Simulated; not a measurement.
# Fe2Br2O2, r2SCAN: a self-consistent calculation at fixed positions

Program: an electronic-structure code (development build), plane waves with its own PAW datasets. The cell is a known structure type with other elements put in, at an estimated volume. It was generated, and needn't be a real material.

## Input

Lengths are in Å, energies in eV and positions fractional. Keys for the starting density, mixing and convergence are left out.

```yaml
crystal:
  lattice:
    - [3.571006, 0.0, 0.0]
    - [0.0, 3.571006, 0.0]
    - [0.0, 0.0, 6.85504]
  atoms:
    - { symbol: Fe, position: [0.0, 0.5, 0.1789] }
    - { symbol: Fe, position: [0.5, 0.0, 0.8211] }
    - { symbol: Br, position: [0.0, 0.5, 0.6183] }
    - { symbol: Br, position: [0.5, 0.0, 0.3817] }
    - { symbol: O, position: [0.0, 0.0, 0.0] }
    - { symbol: O, position: [0.5, 0.5, 0.0] }
kpoints:
  mp_grid: { grid: [5, 5, 3], shift: [0.5, 0.5, 0.0] }
magnetization:
  spin_polarized: false
scf:
  occupations: { method: fermi_dirac }
  lower_state_search: "off"
hamiltonian:
  pseudopotentials: { kind: paw }
  xc: r2scan
basis:
  ecutwfc: 500
```

## Result

- Free energy: -15687.7581 eV per cell, -2614.6263 eV per atom (its zero depends on the PAW datasets)
- Energy extrapolated to zero smearing: -15687.6306 eV per cell
- Valence electrons: 58
- k-points at the start of the run: 12
- Spin: not polarised

Electrons near each atom are the smooth valence density's integral over a sphere (radii in Å: Fe 1.40, Br 1.40, O 0.95). The spheres may overlap, only waves up to 11 Å⁻¹ are summed, and the values aren't ionic charges.

| Atom | Electrons |
|---|---|
| Fe 1 | 15.17 |
| Fe 2 | 15.17 |
| Br 3 | 6.12 |
| Br 4 | 6.12 |
| O 5 | 5.49 |
| O 6 | 5.49 |

Long-wave Fourier components of the smooth valence density, as its integral over the cell times exp(-iG·r), in electrons:

| h k l | d, Å | Re | Im |
|---|---|---|---|
| 0 0 1 | 6.855 | 15.5 | 0.00 |
| 0 0 2 | 3.428 | -5.00 | 0.00 |
| 0 1 1 | 3.167 | 0.00 | 16.7 |
| 0 1 -1 | 3.167 | 0.00 | -16.7 |
| 1 0 1 | 3.167 | 0.00 | -16.7 |
| 1 0 -1 | 3.167 | 0.00 | 16.7 |
| 1 1 0 | 2.525 | -16.5 | 0.00 |
| 1 -1 0 | 2.525 | -16.5 | 0.00 |
| 0 1 2 | 2.473 | 0.00 | 19.3 |
| 0 1 -2 | 2.473 | 0.00 | -19.3 |
| 1 0 2 | 2.473 | 0.00 | -19.3 |
| 1 0 -2 | 2.473 | 0.00 | 19.3 |
| 1 1 1 | 2.369 | 1.19 | 0.00 |
| 1 1 -1 | 2.369 | 1.19 | 0.00 |

This state isn't known to be the ground state.
